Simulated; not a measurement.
# Cu2ZnSnS4, r2SCAN: a self-consistent calculation at fixed positions

Program: an electronic-structure code (development build), plane waves with its own PAW datasets. The cell is a slab in vacuum. It was generated, and needn't be a real material.

## Input

Lengths are in Å, energies in eV and positions fractional. Keys for the starting density, mixing and convergence are left out.

```yaml
crystal:
  lattice:
    - [5.616865, 0.0, 0.0]
    - [0.183468, -5.487916, 0.0]
    - [0.0, 0.0, 21.35427955]
  atoms:
    - { symbol: Cu, position: [0.451577, 0.414248, 0.60195332], spin: 1.0 }
    - { symbol: Cu, position: [0.39377, 0.964149, 0.47242812], spin: 1.0 }
    - { symbol: Zn, position: [0.974567, 0.417427, 0.47679817], spin: 0.0 }
    - { symbol: Sn, position: [0.953107, 0.913283, 0.5998255], spin: 0.0 }
    - { symbol: S, position: [0.191137, 0.670887, 0.53405534], spin: 0.0 }
    - { symbol: S, position: [0.173239, 0.177046, 0.39995418], spin: 0.0 }
    - { symbol: S, position: [0.729071, 0.155756, 0.53376214], spin: 0.0 }
    - { symbol: S, position: [0.67397, 0.674211, 0.39804668], spin: 0.0 }
kpoints:
  mp_grid: { grid: [3, 4, 1], shift: [0.0, 0.0, 0.0] }
magnetization:
  spin_polarized: true
scf:
  occupations: { method: methfessel_paxton, width: 0.0229 }
hamiltonian:
  pseudopotentials: { kind: paw }
  xc: r2scan
efield:
  axis: 3
  dipole_correction: true
basis:
  ecutwfc: 500
```

## Result

- Free energy: -26247.0553 eV per cell, -3280.8819 eV per atom (its zero depends on the PAW datasets)
- Energy extrapolated to zero smearing: -26247.0555 eV per cell
- Valence electrons: 88
- k-points at the start of the run: 7
- Spin: collinear
- Total spin moment of the cell: about 2.0 μB

Electrons near each atom are the smooth valence density's integral over a sphere (radii in Å: Cu 1.40, Zn 1.40, Sn 1.40, S 1.32). The spheres may overlap, only waves up to 11 Å⁻¹ are summed, and the values aren't ionic charges. The spin moments are the program's own, from other spheres that don't overlap.

| Atom | Electrons | Spin moment, μB |
|---|---|---|
| Cu 1 | 18.06 | -0.01 |
| Cu 2 | 18.32 | 0.24 |
| Zn 3 | 11.30 | 0.00 |
| Sn 4 | 12.35 | -0.01 |
| S 5 | 5.50 | 0.01 |
| S 6 | 5.09 | 0.42 |
| S 7 | 5.44 | 0.01 |
| S 8 | 4.86 | 0.90 |

Long-wave Fourier components of the smooth valence density, as its integral over the cell times exp(-iG·r), in electrons:

| h k l | d, Å | Re | Im |
|---|---|---|---|
| 0 0 1 | 21.354 | -77.7 | 9.77 |
| 0 0 2 | 10.677 | 51.4 | -14.5 |
| 0 0 3 | 7.118 | -20.5 | 11.4 |
| 1 0 0 | 5.614 | -7.51 | -10.6 |
| 0 1 0 | 5.488 | 3.10 | -4.07 |
| 1 0 1 | 5.429 | 5.88 | 7.84 |
| 1 0 -1 | 5.429 | 6.87 | 12.4 |
| 0 0 4 | 5.339 | -3.10 | -1.14 |
| 0 1 1 | 5.315 | -2.29 | -1.00 |
| 0 1 -1 | 5.315 | -5.58 | 8.02 |
| 1 0 2 | 4.969 | -1.95 | -5.30 |
| 1 0 -2 | 4.969 | -4.71 | -12.0 |
| 0 1 2 | 4.881 | 3.49 | 5.84 |
| 0 1 -2 | 4.881 | 8.67 | -9.82 |

This state isn't known to be the ground state.
